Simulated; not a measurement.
# Pb, a composed functional: a self-consistent calculation at fixed positions

Program: an electronic-structure code (development build), plane waves with its own PAW datasets. The cell is a known structure type with other elements put in, at an estimated volume. It was generated, and needn't be a real material.

## Input

Lengths are in Å, energies in eV and positions fractional. Keys for the starting density, mixing and convergence are left out.

```yaml
crystal:
  lattice:
    - [0.0, 2.55897, 2.55897]
    - [2.55897, 0.0, 2.55897]
    - [2.55897, 2.55897, 0.0]
  atoms:
    - { symbol: Pb, position: [0.0, 0.0, 0.0] }
kpoints:
  mp_grid: { grid: [6, 6, 6], shift: [0.0, 0.0, 0.0] }
magnetization:
  spin_polarized: false
scf:
  occupations: { method: fermi_dirac }
  lower_state_search: "off"
hamiltonian:
  pseudopotentials: { kind: paw }
  xc: { exchange: { rpw86: 0.74, b88: 0.26 }, correlation: pbe }
basis:
  ecutwfc: 420
```

## Result

- Free energy: -11979.9178 eV per cell, -11979.9178 eV per atom (its zero depends on the PAW datasets)
- Energy extrapolated to zero smearing: -11979.8984 eV per cell
- Valence electrons: 14
- k-points at the start of the run: 16
- Spin: not polarised

Electrons near each atom are the smooth valence density's integral over a sphere (radii in Å: Pb 1.40). The spheres may overlap, only waves up to 11 Å⁻¹ are summed, and the values aren't ionic charges.

| Atom | Electrons |
|---|---|
| Pb 1 | 11.94 |

Long-wave Fourier components of the smooth valence density, as its integral over the cell times exp(-iG·r), in electrons:

| h k l | d, Å | Re | Im |
|---|---|---|---|
| 0 0 1 | 2.955 | 7.33 | 0.00 |
| 0 1 0 | 2.955 | 7.33 | 0.00 |
| 1 0 0 | 2.955 | 7.33 | 0.00 |
| 1 1 1 | 2.955 | 7.33 | 0.00 |
| 0 1 1 | 2.559 | 6.17 | 0.00 |
| 1 0 1 | 2.559 | 6.17 | 0.00 |
| 1 1 0 | 2.559 | 6.17 | 0.00 |
| 0 1 -1 | 1.810 | 3.52 | 0.00 |
| 1 0 -1 | 1.810 | 3.52 | 0.00 |
| 1 1 2 | 1.810 | 3.52 | 0.00 |
| 1 2 1 | 1.810 | 3.52 | 0.00 |
| 1 -1 0 | 1.810 | 3.52 | 0.00 |
| 2 1 1 | 1.810 | 3.52 | 0.00 |
| 0 1 2 | 1.543 | 2.42 | 0.00 |

This state isn't known to be the ground state.
